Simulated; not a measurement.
# NaBeH3DyBrBi2O4, PBE: a self-consistent calculation at fixed positions

Program: an electronic-structure code (development build), plane waves with its own PAW datasets. The cell is a stack of two films. It was generated, and needn't be a real material.

## Input

Lengths are in Å, energies in eV and positions fractional. Keys for the starting density, mixing and convergence are left out.

```yaml
crystal:
  lattice:
    - [3.62731, -0.011124, -0.022287]
    - [0.011124, -3.60324, 0.018125]
    - [-0.088724, -0.072152, 14.358753]
  atoms:
    - { symbol: Na, position: [0.591201, 0.878728, 0.145722] }
    - { symbol: Be, position: [0.08481, 0.385499, 0.046329] }
    - { symbol: H, position: [0.121812, 0.865642, 0.047572] }
    - { symbol: H, position: [0.60035, 0.391362, 0.053521] }
    - { symbol: H, position: [0.07345, 0.412072, 0.140697] }
    - { symbol: Dy, position: [0.150763, 0.570969, 0.695261] }
    - { symbol: Br, position: [0.115286, 0.604324, 0.317501] }
    - { symbol: Bi, position: [0.627384, 0.124805, 0.486378] }
    - { symbol: Bi, position: [0.59907, 0.098995, 0.904356] }
    - { symbol: O, position: [0.124538, 0.137517, 0.582629] }
    - { symbol: O, position: [0.65854, 0.614012, 0.583989] }
    - { symbol: O, position: [0.130265, 0.147806, 0.818316] }
    - { symbol: O, position: [0.639191, 0.562816, 0.814923] }
kpoints:
  mp_grid: { grid: [5, 5, 2], shift: [0.5, 0.5, 0.0] }
magnetization:
  spin_polarized: false
scf:
  occupations: { method: fermi_dirac }
  lower_state_search: "off"
hamiltonian:
  pseudopotentials: { kind: paw }
  xc: pbe
basis:
  ecutwfc: 420
```

## Result

- Free energy: -42075.0504 eV per cell, -3236.5423 eV per atom (its zero depends on the PAW datasets)
- Energy extrapolated to zero smearing: -42074.6796 eV per cell
- Valence electrons: 95
- k-points at the start of the run: 26
- Spin: not polarised

Electrons near each atom are the smooth valence density's integral over a sphere (radii in Å: Na 1.40, Be 1.31, H 0.66, Dy 1.40, Br 1.40, Bi 1.40, O 0.95). The spheres may overlap, only waves up to 11 Å⁻¹ are summed, and the values aren't ionic charges.

| Atom | Electrons |
|---|---|
| Na 1 | 8.29 |
| Be 2 | 2.02 |
| H 3 | 0.63 |
| H 4 | 0.65 |
| H 5 | 0.71 |
| Dy 6 | 17.86 |
| Br 7 | 6.04 |
| Bi 8 | 12.67 |
| Bi 9 | 12.94 |
| O 10 | 5.65 |
| O 11 | 5.63 |
| O 12 | 5.68 |
| O 13 | 5.67 |

Long-wave Fourier components of the smooth valence density, as its integral over the cell times exp(-iG·r), in electrons:

| h k l | d, Å | Re | Im |
|---|---|---|---|
| 0 0 1 | 14.357 | -7.62 | 27.0 |
| 0 0 2 | 7.179 | -1.89 | -4.89 |
| 0 0 3 | 4.786 | -11.1 | 3.02 |
| 1 0 0 | 3.627 | -6.37 | 1.79 |
| 0 1 0 | 3.603 | -0.17 | -1.94 |
| 0 0 4 | 3.589 | -8.21 | 2.24 |
| 1 0 -1 | 3.527 | -15.0 | -2.18 |
| 1 0 1 | 3.506 | 1.26 | 9.96 |
| 0 1 1 | 3.503 | 11.3 | -9.73 |
| 0 1 -1 | 3.486 | 2.94 | 11.6 |
| 1 0 -2 | 3.253 | -6.51 | 22.9 |
| 0 1 2 | 3.233 | 31.7 | -5.00 |
| 1 0 2 | 3.221 | -21.1 | 10.0 |
| 0 1 -2 | 3.207 | 5.96 | -22.6 |

This state isn't known to be the ground state.
